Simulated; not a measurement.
# Cs2BrF8, PBE: a self-consistent calculation at fixed positions

Program: an electronic-structure code (development build), plane waves with its own PAW datasets. The cell is a crystal's, with a point defect. It was generated, and needn't be a real material.

## Input

Lengths are in Å, energies in eV and positions fractional. Keys for the starting density, mixing and convergence are left out.

```yaml
crystal:
  lattice:
    - [0.053029, 6.815441, -0.020432]
    - [5.551051, 0.043019, -0.052312]
    - [2.860252, 3.447675, -6.03004]
  atoms:
    - { symbol: Cs, position: [0.215232, 0.219618, 0.561175] }
    - { symbol: Cs, position: [0.791128, 0.787441, 0.429002] }
    - { symbol: Br, position: [0.501277, 0.000894, 0.996495] }
    - { symbol: F, position: [0.346777, 0.851127, 0.305806] }
    - { symbol: F, position: [0.655262, 0.150912, 0.692746] }
    - { symbol: F, position: [0.300086, 0.610469, 0.780322] }
    - { symbol: F, position: [0.915859, 0.606165, 0.77957] }
    - { symbol: F, position: [0.700818, 0.391092, 0.2225] }
    - { symbol: F, position: [0.084754, 0.391305, 0.216819] }
    - { symbol: F, position: [0.780113, 0.003298, 0.994173] }
    - { symbol: F, position: [0.220698, 0.991444, 0.005767] }
kpoints:
  mp_grid: { grid: [3, 4, 3], shift: [0.0, 0.0, 0.5] }
magnetization:
  spin_polarized: false
scf:
  occupations: { method: fermi_dirac, width: 0.0199 }
  lower_state_search: "off"
hamiltonian:
  pseudopotentials: { kind: paw }
  xc: pbe
total_charge: -2
basis:
  ecutwfc: 420
```

## Result

- Free energy: -20581.0675 eV per cell, -1871.0061 eV per atom (its zero depends on the PAW datasets)
- Energy extrapolated to zero smearing: -20581.0488 eV per cell
- Valence electrons: 83
- k-points at the start of the run: 19
- Spin: not polarised

Electrons near each atom are the smooth valence density's integral over a sphere (radii in Å: Cs 1.40, Br 1.40, F 0.96). The spheres may overlap, only waves up to 11 Å⁻¹ are summed, and the values aren't ionic charges.

| Atom | Electrons |
|---|---|
| Cs 1 | 6.74 |
| Cs 2 | 6.74 |
| Br 3 | 7.02 |
| F 4 | 6.72 |
| F 5 | 6.73 |
| F 6 | 6.57 |
| F 7 | 6.58 |
| F 8 | 6.58 |
| F 9 | 6.58 |
| F 10 | 6.69 |
| F 11 | 6.70 |

Long-wave Fourier components of the smooth valence density, as its integral over the cell times exp(-iG·r), in electrons:

| h k l | d, Å | Re | Im |
|---|---|---|---|
| 0 0 1 | 5.993 | 7.16 | -0.27 |
| 1 0 1 | 5.939 | -1.03 | -0.20 |
| 1 0 0 | 5.909 | 0.40 | 0.01 |
| 0 1 1 | 5.073 | 6.81 | 0.23 |
| 0 1 0 | 5.000 | 7.00 | 0.07 |
| 1 1 1 | 4.336 | -13.2 | -0.01 |
| 1 -1 0 | 4.271 | -13.9 | 0.03 |
| 1 1 2 | 3.545 | -6.20 | 0.38 |
| 1 -1 -1 | 3.496 | -5.49 | 0.57 |
| 1 1 0 | 3.482 | -5.54 | 0.16 |
| 1 -1 1 | 3.460 | -6.90 | -0.20 |
| 1 0 2 | 3.455 | 0.62 | -0.66 |
| 1 0 -1 | 3.438 | 2.04 | 0.02 |
| 2 0 1 | 3.407 | -6.14 | -0.03 |

This state isn't known to be the ground state.
